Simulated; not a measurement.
# Sn8Nb4, PBE: a self-consistent calculation at fixed positions

Program: an electronic-structure code (development build), plane waves with its own PAW datasets. The cell is a slab in vacuum. It was generated, and needn't be a real material.

## Input

Lengths are in Å, energies in eV and positions fractional. Keys for the starting density, mixing and convergence are left out.

```yaml
crystal:
  lattice:
    - [10.193909, 0.0, 0.0]
    - [-0.740355, 5.596629, 0.0]
    - [0.0, 0.0, 13.055957]
  atoms:
    - { symbol: Sn, position: [0.79751, 0.360665, 0.252039] }
    - { symbol: Sn, position: [0.078248, 0.424246, 0.312531] }
    - { symbol: Sn, position: [0.668605, 0.568637, 0.041725] }
    - { symbol: Sn, position: [0.241267, 0.919347, 0.328333] }
    - { symbol: Sn, position: [0.007231, 0.376958, 0.046283] }
    - { symbol: Sn, position: [0.958603, 0.886325, 0.161738] }
    - { symbol: Sn, position: [0.420142, 0.492736, 0.241474] }
    - { symbol: Sn, position: [0.465786, 0.003934, 0.138245] }
    - { symbol: Nb, position: [0.220626, 0.205042, 0.133997] }
    - { symbol: Nb, position: [0.744487, 0.072808, 0.046508] }
    - { symbol: Nb, position: [0.206852, 0.687156, 0.127666] }
    - { symbol: Nb, position: [0.701957, 0.817294, 0.219508] }
kpoints:
  mp_grid: { grid: [2, 3, 1], shift: [0.0, 0.5, 0.0] }
magnetization:
  spin_polarized: false
scf:
  occupations: { method: fermi_dirac }
  lower_state_search: "off"
hamiltonian:
  pseudopotentials: { kind: paw }
  xc: pbe
basis:
  ecutwfc: 420
```

## Result

- Free energy: -66396.0167 eV per cell, -5533.0014 eV per atom (its zero depends on the PAW datasets)
- Energy extrapolated to zero smearing: -66395.8257 eV per cell
- Valence electrons: 164
- k-points at the start of the run: 4
- Spin: not polarised

Electrons near each atom are the smooth valence density's integral over a sphere (radii in Å: Sn 1.40, Nb 1.40). The spheres may overlap, only waves up to 11 Å⁻¹ are summed, and the values aren't ionic charges.

| Atom | Electrons |
|---|---|
| Sn 1 | 12.19 |
| Sn 2 | 12.17 |
| Sn 3 | 12.26 |
| Sn 4 | 12.15 |
| Sn 5 | 12.35 |
| Sn 6 | 12.32 |
| Sn 7 | 12.22 |
| Sn 8 | 12.27 |
| Nb 9 | 11.36 |
| Nb 10 | 11.23 |
| Nb 11 | 11.36 |
| Nb 12 | 11.37 |

Long-wave Fourier components of the smooth valence density, as its integral over the cell times exp(-iG·r), in electrons:

| h k l | d, Å | Re | Im |
|---|---|---|---|
| 0 0 1 | 13.056 | 62.1 | -115 |
| 1 0 0 | 10.106 | 12.7 | -1.63 |
| 1 0 1 | 7.992 | -7.73 | 8.95 |
| 1 0 -1 | 7.992 | 11.5 | 22.8 |
| 0 0 2 | 6.528 | -29.2 | -50.7 |
| 0 1 0 | 5.597 | -5.26 | -0.54 |
| 1 0 2 | 5.483 | 10.0 | 16.3 |
| 1 0 -2 | 5.483 | -3.93 | 9.92 |
| 1 -1 0 | 5.193 | -8.18 | 9.60 |
| 0 1 1 | 5.144 | 4.49 | -0.12 |
| 0 1 -1 | 5.144 | -1.71 | -4.39 |
| 2 0 0 | 5.053 | -19.2 | -10.4 |
| 1 -1 1 | 4.825 | 5.69 | 12.2 |
| 1 -1 -1 | 4.825 | -2.11 | 4.76 |

This state isn't known to be the ground state.
